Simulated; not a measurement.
# Y2Pd4Si4, PBE: a self-consistent calculation at fixed positions

Program: an electronic-structure code (development build), plane waves with its own PAW datasets. The cell is strained, with displaced atoms. It was generated, and needn't be a real material.

## Input

Lengths are in Å, energies in eV and positions fractional. Keys for the starting density, mixing and convergence are left out.

```yaml
crystal:
  lattice:
    - [-2.117355, 2.088973, 4.937525]
    - [4.212475, -0.00856, -0.005731]
    - [2.100234, 6.269808, -4.945911]
  atoms:
    - { symbol: "Y", position: [0.006576, 0.021959, 0.99806] }
    - { symbol: "Y", position: [0.502192, 0.004931, 0.50671] }
    - { symbol: Pd, position: [0.130254, 0.243759, 0.639247] }
    - { symbol: Pd, position: [0.637114, 0.269301, 0.119967] }
    - { symbol: Pd, position: [0.391587, 0.744729, 0.878907] }
    - { symbol: Pd, position: [0.85276, 0.746556, 0.384516] }
    - { symbol: Si, position: [0.066542, 0.376834, 0.313114] }
    - { symbol: Si, position: [0.557509, 0.35842, 0.824684] }
    - { symbol: Si, position: [0.441771, 0.600361, 0.19116] }
    - { symbol: Si, position: [0.940324, 0.623617, 0.690609] }
kpoints:
  mp_grid: { grid: [4, 5, 3], shift: [0.5, 0.5, 0.0] }
magnetization:
  spin_polarized: false
scf:
  occupations: { method: fermi_dirac }
  lower_state_search: "off"
hamiltonian:
  pseudopotentials: { kind: paw }
  xc: pbe
basis:
  ecutwfc: 420
```

## Result

- Free energy: -38141.0005 eV per cell, -3814.1001 eV per atom (its zero depends on the PAW datasets)
- Energy extrapolated to zero smearing: -38140.9264 eV per cell
- Valence electrons: 110
- k-points at the start of the run: 30
- Spin: not polarised

Electrons near each atom are the smooth valence density's integral over a sphere (radii in Å: Y 1.40, Pd 1.40, Si 1.40). The spheres may overlap, only waves up to 11 Å⁻¹ are summed, and the values aren't ionic charges.

| Atom | Electrons |
|---|---|
| Y 1 | 8.81 |
| Y 2 | 8.79 |
| Pd 3 | 17.59 |
| Pd 4 | 17.65 |
| Pd 5 | 17.64 |
| Pd 6 | 17.58 |
| Si 7 | 3.53 |
| Si 8 | 3.88 |
| Si 9 | 3.71 |
| Si 10 | 3.68 |

Long-wave Fourier components of the smooth valence density, as its integral over the cell times exp(-iG·r), in electrons:

| h k l | d, Å | Re | Im |
|---|---|---|---|
| 0 0 1 | 7.703 | 1.29 | 2.24 |
| 1 0 0 | 5.166 | -2.27 | 2.72 |
| 1 0 -1 | 4.937 | -44.4 | -1.25 |
| 1 -1 -1 | 3.878 | 7.84 | 0.90 |
| 0 1 0 | 3.871 | 6.08 | -1.40 |
| 0 0 2 | 3.852 | 8.92 | 0.05 |
| 1 0 1 | 3.846 | 9.72 | -0.31 |
| 1 -1 0 | 3.702 | 3.69 | 1.62 |
| 0 1 1 | 3.687 | -0.97 | -0.27 |
| 1 0 -2 | 3.574 | -0.19 | 5.30 |
| 0 1 -1 | 3.268 | -2.33 | -4.02 |
| 1 -1 -2 | 3.267 | 1.92 | -3.88 |
| 1 -1 1 | 2.973 | -31.6 | 2.15 |
| 0 1 2 | 2.961 | -31.7 | 2.45 |

This state isn't known to be the ground state.
